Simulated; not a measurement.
# Mn12Ge12Zr2, LDA +U: a self-consistent calculation at fixed positions

Program: an electronic-structure code (development build), plane waves with its own PAW datasets. The cell is strained, with displaced atoms. It was generated, and needn't be a real material.

## Input

Lengths are in Å, energies in eV and positions fractional. Keys for the starting density, mixing and convergence are left out.

```yaml
crystal:
  lattice:
    - [7.920469, 4.858944, -0.14239]
    - [-2.589513, 4.771227, -0.019908]
    - [2.56896, 4.72313, 7.846346]
  atoms:
    - { symbol: Mn, position: [0.100867, 0.620637, 0.280068], spin: 4.5 }
    - { symbol: Mn, position: [0.604698, 0.090141, 0.250694], spin: -4.5 }
    - { symbol: Mn, position: [0.136727, 0.064847, 0.245905], spin: 4.5 }
    - { symbol: Mn, position: [0.589685, 0.653445, 0.302747], spin: -4.5 }
    - { symbol: Mn, position: [0.358746, 0.934741, 0.234512], spin: 4.5 }
    - { symbol: Mn, position: [0.864358, 0.442749, 0.263865], spin: -4.5 }
    - { symbol: Mn, position: [0.099983, 0.647539, 0.757566], spin: 4.5 }
    - { symbol: Mn, position: [0.615451, 0.125674, 0.766527], spin: -4.5 }
    - { symbol: Mn, position: [0.383105, 0.37687, 0.734956], spin: 4.5 }
    - { symbol: Mn, position: [0.914374, 0.874192, 0.716089], spin: -4.5 }
    - { symbol: Mn, position: [0.371863, 0.916009, 0.719289], spin: 4.5 }
    - { symbol: Mn, position: [0.849989, 0.351022, 0.759517], spin: -4.5 }
    - { symbol: Ge, position: [0.393404, 0.757653, 0.508799] }
    - { symbol: Ge, position: [0.924887, 0.223833, 0.494643] }
    - { symbol: Ge, position: [0.079481, 0.719763, 0.483645] }
    - { symbol: Ge, position: [0.564371, 0.251761, 0.513314] }
    - { symbol: Zr, position: [0.237498, 0.248278, 0.504962] }
    - { symbol: Zr, position: [0.753859, 0.692354, 0.513555] }
    - { symbol: Ge, position: [0.413167, 0.433184, 0.169922] }
    - { symbol: Ge, position: [0.927121, 0.929913, 0.159153] }
    - { symbol: Ge, position: [0.075451, 0.049965, 0.841421] }
    - { symbol: Ge, position: [0.595761, 0.574055, 0.851116] }
    - { symbol: Ge, position: [0.170504, 0.47306, 0.988379] }
    - { symbol: Ge, position: [0.641852, 0.01031, 0.026701] }
    - { symbol: Ge, position: [0.330051, 0.017204, 0.985752] }
    - { symbol: Ge, position: [0.836925, 0.482085, 0.989901] }
kpoints:
  mp_grid: { grid: [3, 4, 3], shift: [0.0, 0.5, 0.0] }
magnetization:
  spin_polarized: true
scf:
  occupations: { method: fermi_dirac }
hamiltonian:
  pseudopotentials: { kind: paw }
  xc: lda
  hubbard:
    projectors: all-electron-ortho-atomic
    sites: [{ species: Mn, l: d, u: 3.49, j: 0.77 }]
basis:
  ecutwfc: 420
```

## Result

- Free energy: -104811.2226 eV per cell, -4031.2009 eV per atom (its zero depends on the PAW datasets)
- Energy extrapolated to zero smearing: -104810.9738 eV per cell
- Valence electrons: 372
- k-points at the start of the run: 18
- Spin: collinear

Electrons near each atom are the smooth valence density's integral over a sphere (radii in Å: Mn 1.40, Ge 1.40, Zr 1.40). The spheres may overlap, only waves up to 11 Å⁻¹ are summed, and the values aren't ionic charges. The spin moments are the program's own, from other spheres that don't overlap.

| Atom | Electrons | Spin moment, μB |
|---|---|---|
| Mn 1 | 15.01 | 2.55 |
| Mn 2 | 14.84 | -2.87 |
| Mn 3 | 15.17 | 2.37 |
| Mn 4 | 14.91 | -2.94 |
| Mn 5 | 15.08 | 2.71 |
| Mn 6 | 14.47 | -3.60 |
| Mn 7 | 14.89 | 2.87 |
| Mn 8 | 14.59 | -3.45 |
| Mn 9 | 14.80 | 3.02 |
| Mn 10 | 14.84 | -3.03 |
| Mn 11 | 14.74 | 3.17 |
| Mn 12 | 14.68 | -3.30 |
| Ge 13 | 13.63 | -0.02 |
| Ge 14 | 13.39 | 0.02 |
| Ge 15 | 13.77 | -0.02 |
| Ge 16 | 13.54 | 0.01 |
| Zr 17 | 10.07 | 0.00 |
| Zr 18 | 10.01 | 0.06 |
| Ge 19 | 13.00 | -0.03 |
| Ge 20 | 13.05 | 0.01 |
| Ge 21 | 13.10 | -0.02 |
| Ge 22 | 13.04 | 0.03 |
| Ge 23 | 12.98 | -0.08 |
| Ge 24 | 13.38 | 0.06 |
| Ge 25 | 13.30 | -0.06 |
| Ge 26 | 13.09 | 0.05 |

Long-wave Fourier components of the smooth valence density, as the integral over the cell of the density times exp(-iG·r), in electrons:

| h k l | d, Å | Re | Im |
|---|---|---|---|
| 1 0 0 | 8.117 | 0.78 | -7.63 |
| 0 0 1 | 7.925 | -4.01 | 1.39 |
| 1 0 1 | 7.898 | -5.56 | 4.28 |
| 0 1 0 | 5.139 | 8.42 | 1.35 |
| 0 1 1 | 5.119 | 17.0 | -14.4 |
| 1 1 1 | 4.792 | -30.6 | 11.6 |
| 1 0 -1 | 4.654 | 1.81 | -0.28 |
| 2 0 1 | 4.638 | -34.2 | -6.88 |
| 1 -1 0 | 4.576 | -32.6 | -29.3 |
| 1 0 2 | 4.530 | -5.48 | 8.27 |
| 1 1 0 | 4.141 | 1.80 | -0.40 |
| 1 1 2 | 4.061 | 14.7 | -7.19 |
| 2 0 0 | 4.059 | 24.3 | 0.24 |
| 1 -1 -1 | 3.980 | -1.19 | -0.01 |

A later search on this cell and these settings reached a state 17 meV per atom lower, so the state above isn't the ground state.
